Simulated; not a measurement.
# B3N6LiSr4, a composed functional: a self-consistent calculation at fixed positions

Program: an electronic-structure code (development build), plane waves with its own PAW datasets. The cell is strained, with displaced atoms. It was generated, and needn't be a real material.

## Input

Lengths are in Å, energies in eV and positions fractional. Keys for the starting density, mixing and convergence are left out.

```yaml
crystal:
  lattice:
    - [-3.693282, 3.69024, 3.688289]
    - [3.698304, -3.691098, 3.694168]
    - [3.691492, 3.689307, -3.689146]
  atoms:
    - { symbol: B, position: [0.002648, 0.489539, 0.505293] }
    - { symbol: B, position: [0.497682, 0.00954, 0.509384] }
    - { symbol: B, position: [0.502327, 0.486657, 0.998809] }
    - { symbol: "N", position: [0.006541, 0.326924, 0.33372] }
    - { symbol: "N", position: [0.31089, 0.993024, 0.308126] }
    - { symbol: "N", position: [0.001731, 0.675441, 0.674394] }
    - { symbol: "N", position: [0.708605, 0.008785, 0.691163] }
    - { symbol: "N", position: [0.330671, 0.315247, 0.987483] }
    - { symbol: "N", position: [0.693246, 0.688232, 0.006777] }
    - { symbol: Li, position: [0.004053, 0.009887, 0.020069] }
    - { symbol: Sr, position: [0.500688, 0.493958, 0.484782] }
    - { symbol: Sr, position: [0.484189, 0.993125, 0.989182] }
    - { symbol: Sr, position: [0.008029, 0.987474, 0.501472] }
    - { symbol: Sr, position: [0.987522, 0.505655, 0.005335] }
kpoints:
  mp_grid: { grid: [4, 4, 4], shift: [0.0, 0.5, 0.0] }
magnetization:
  spin_polarized: false
scf:
  occupations: { method: fermi_dirac }
  lower_state_search: "off"
hamiltonian:
  pseudopotentials: { kind: paw }
  xc: { exchange: { slater: 0.67, rpw86: 0.33 }, correlation: lyp }
basis:
  ecutwfc: 420
```

## Result

- Free energy: -16756.0263 eV per cell, -1196.8590 eV per atom (its zero depends on the PAW datasets)
- Energy extrapolated to zero smearing: -16756.0263 eV per cell
- Valence electrons: 82
- k-points at the start of the run: 32
- Spin: not polarised

Electrons near each atom are the smooth valence density's integral over a sphere (radii in Å: B 1.15, N 1.02, Li 1.40, Sr 1.40). The spheres may overlap, only waves up to 11 Å⁻¹ are summed, and the values aren't ionic charges.

| Atom | Electrons |
|---|---|
| B 1 | 4.88 |
| B 2 | 3.93 |
| B 3 | 4.63 |
| N 4 | 5.19 |
| N 5 | 5.04 |
| N 6 | 5.12 |
| N 7 | 4.91 |
| N 8 | 5.23 |
| N 9 | 4.98 |
| Li 10 | 2.85 |
| Sr 11 | 8.10 |
| Sr 12 | 8.12 |
| Sr 13 | 8.15 |
| Sr 14 | 8.13 |

Long-wave Fourier components of the smooth valence density, as its integral over the cell times exp(-iG·r), in electrons:

| h k l | d, Å | Re | Im |
|---|---|---|---|
| 0 1 0 | 5.226 | 1.63 | 0.32 |
| 1 -1 0 | 5.223 | 2.05 | -2.93 |
| 0 0 1 | 5.221 | 1.76 | -0.17 |
| 0 1 -1 | 5.220 | 1.70 | -0.68 |
| 1 0 -1 | 5.219 | 0.65 | 0.42 |
| 1 0 0 | 5.218 | 2.83 | -0.31 |
| 1 -1 -1 | 3.695 | -4.46 | -0.17 |
| 1 1 -1 | 3.691 | -4.89 | -0.48 |
| 1 -1 1 | 3.690 | -5.63 | -1.62 |
| 1 -2 0 | 3.018 | -9.28 | 0.46 |
| 0 1 1 | 3.016 | -8.13 | 0.93 |
| 0 2 -1 | 3.016 | -10.4 | -0.45 |
| 1 1 0 | 3.015 | -9.51 | 0.01 |
| 1 -2 1 | 3.015 | -10.3 | 2.24 |

This state isn't known to be the ground state.
